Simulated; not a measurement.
# Hf3Hg, a composed functional: a self-consistent calculation at fixed positions

Program: an electronic-structure code (development build), plane waves with its own PAW datasets. The cell is disordered. It was generated, and needn't be a real material.

## Input

Lengths are in Å, energies in eV and positions fractional. Keys for the starting density, mixing and convergence are left out.

```yaml
crystal:
  lattice:
    - [4.78794, 0.13509, -1.236472]
    - [-0.274724, 4.49681, -0.482193]
    - [0.089594, 0.511613, 5.140014]
  atoms:
    - { symbol: Hf, position: [0.249507, 0.989258, 0.043768] }
    - { symbol: Hf, position: [0.609949, 0.490652, 0.838755] }
    - { symbol: Hg, position: [0.143675, 0.491192, 0.368489] }
    - { symbol: Hf, position: [0.813733, 0.989864, 0.486461] }
kpoints:
  mp_grid: { grid: [4, 4, 4], shift: [0.0, 0.0, 0.0] }
magnetization:
  spin_polarized: false
scf:
  occupations: { method: cold, width: 0.1512 }
  lower_state_search: "off"
hamiltonian:
  pseudopotentials: { kind: paw }
  xc: { exchange: r2scan, correlation: pbe }
basis:
  ecutwfc: 500
```

## Result

- Free energy: -61014.8468 eV per cell, -15253.7117 eV per atom (its zero depends on the PAW datasets)
- Energy extrapolated to zero smearing: -61014.8522 eV per cell
- Valence electrons: 98
- k-points at the start of the run: 36
- Spin: not polarised

Electrons near each atom are the smooth valence density's integral over a sphere (radii in Å: Hf 1.40, Hg 1.40). The spheres may overlap, only waves up to 11 Å⁻¹ are summed, and the values aren't ionic charges.

| Atom | Electrons |
|---|---|
| Hf 1 | 23.72 |
| Hf 2 | 23.68 |
| Hg 3 | 18.73 |
| Hf 4 | 23.72 |

Long-wave Fourier components of the smooth valence density, as its integral over the cell times exp(-iG·r), in electrons:

| h k l | d, Å | Re | Im |
|---|---|---|---|
| 0 0 1 | 5.028 | -0.38 | -1.40 |
| 1 0 0 | 4.815 | 1.95 | -0.74 |
| 0 1 0 | 4.531 | 5.26 | 0.66 |
| 1 0 -1 | 3.961 | 1.18 | -2.36 |
| 0 1 -1 | 3.383 | -1.91 | 12.2 |
| 0 1 1 | 3.349 | -0.30 | -12.2 |
| 1 -1 0 | 3.312 | 12.7 | -3.28 |
| 1 1 0 | 3.288 | 13.2 | -1.64 |
| 1 0 1 | 3.137 | -40.2 | -38.5 |
| 1 1 -1 | 2.985 | -3.76 | -61.4 |
| 1 -1 -1 | 2.979 | -11.3 | -60.4 |
| 1 -1 1 | 2.592 | 14.9 | -26.4 |
| 1 1 1 | 2.566 | 18.1 | -24.4 |
| 0 0 2 | 2.514 | 20.2 | 18.7 |

This state isn't known to be the ground state.
